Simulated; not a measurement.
# O7SrNb2Li2Fe, PBE: a self-consistent calculation at fixed positions

Program: an electronic-structure code (development build), plane waves with its own PAW datasets. The cell is a crystal's, with a point defect. It was generated, and needn't be a real material.

## Input

Lengths are in Å, energies in eV and positions fractional. Keys for the starting density, mixing and convergence are left out.

```yaml
crystal:
  lattice:
    - [-2.96765, 2.967611, -0.143009]
    - [3.236048, -0.191803, 9.631167]
    - [2.87447, 2.874554, 0.05265]
  atoms:
    - { symbol: O, position: [0.338097, 0.564272, 0.728008] }
    - { symbol: O, position: [0.73944, 0.417186, 0.238361] }
    - { symbol: Sr, position: [0.977027, 0.991377, 0.060005] }
    - { symbol: O, position: [0.499119, 0.99761, 0.557488] }
    - { symbol: Nb, position: [0.406362, 0.775896, 0.596097], spin: 1.0 }
    - { symbol: Nb, position: [0.615364, 0.221276, 0.357375], spin: -1.0 }
    - { symbol: Li, position: [0.226055, 0.491956, 0.280125] }
    - { symbol: Li, position: [0.738481, 0.496192, 0.690355] }
    - { symbol: O, position: [0.149491, 0.20141, 0.426819] }
    - { symbol: O, position: [0.468526, 0.793592, 0.129839] }
    - { symbol: O, position: [0.840788, 0.796041, 0.580363] }
    - { symbol: O, position: [0.58036, 0.245803, 0.893522] }
    - { symbol: Fe, position: [0.222296, 0.322813, 0.671142], spin: -4.0 }
kpoints:
  mp_grid: { grid: [5, 2, 5], shift: [0.5, 0.0, 0.0] }
magnetization:
  spin_polarized: true
scf:
  occupations: { method: fermi_dirac }
hamiltonian:
  pseudopotentials: { kind: paw }
  xc: pbe
total_charge: -2
basis:
  ecutwfc: 420
```

## Result

- Free energy: -21495.6454 eV per cell, -1653.5112 eV per atom (its zero depends on the PAW datasets)
- Energy extrapolated to zero smearing: -21495.5369 eV per cell
- Valence electrons: 102
- k-points at the start of the run: 26
- Spin: collinear
- Total spin moment of the cell: about -1.2 μB

Electrons near each atom are the smooth valence density's integral over a sphere (radii in Å: O 0.95, Sr 1.40, Nb 1.40, Li 1.40, Fe 1.40). The spheres may overlap, only waves up to 11 Å⁻¹ are summed, and the values aren't ionic charges. The spin moments are the program's own, from other spheres that don't overlap.

| Atom | Electrons | Spin moment, μB |
|---|---|---|
| O 1 | 5.69 | -0.01 |
| O 2 | 5.78 | -0.02 |
| Sr 3 | 8.15 | 0.01 |
| O 4 | 5.70 | 0.00 |
| Nb 5 | 12.38 | 0.10 |
| Nb 6 | 12.46 | 0.20 |
| Li 7 | 3.48 | 0.00 |
| Li 8 | 3.16 | 0.01 |
| O 9 | 5.90 | -0.04 |
| O 10 | 5.80 | 0.01 |
| O 11 | 5.84 | 0.00 |
| O 12 | 5.83 | -0.03 |
| Fe 13 | 16.55 | -1.64 |

Long-wave Fourier components of the smooth valence density, as its integral over the cell times exp(-iG·r), in electrons:

| h k l | d, Å | Re | Im |
|---|---|---|---|
| 0 1 0 | 9.514 | 1.25 | -14.2 |
| 0 2 0 | 4.757 | -22.2 | 15.2 |
| 1 -1 0 | 4.151 | 2.00 | 10.4 |
| 1 0 0 | 4.034 | -17.3 | -8.61 |
| 0 1 1 | 3.995 | -2.10 | -3.82 |
| 0 0 1 | 3.954 | -21.0 | 8.70 |
| 1 -2 0 | 3.611 | 11.4 | 4.07 |
| 0 2 1 | 3.462 | 9.01 | -7.11 |
| 1 1 0 | 3.391 | -2.05 | 1.86 |
| 0 1 -1 | 3.383 | 3.62 | 9.33 |
| 0 3 0 | 3.171 | -2.58 | 3.65 |
| 1 0 1 | 2.919 | 19.7 | 5.46 |
| 1 -3 0 | 2.918 | 2.34 | -7.89 |
| 1 -1 -1 | 2.915 | 10.0 | -14.8 |

This state isn't known to be the ground state.
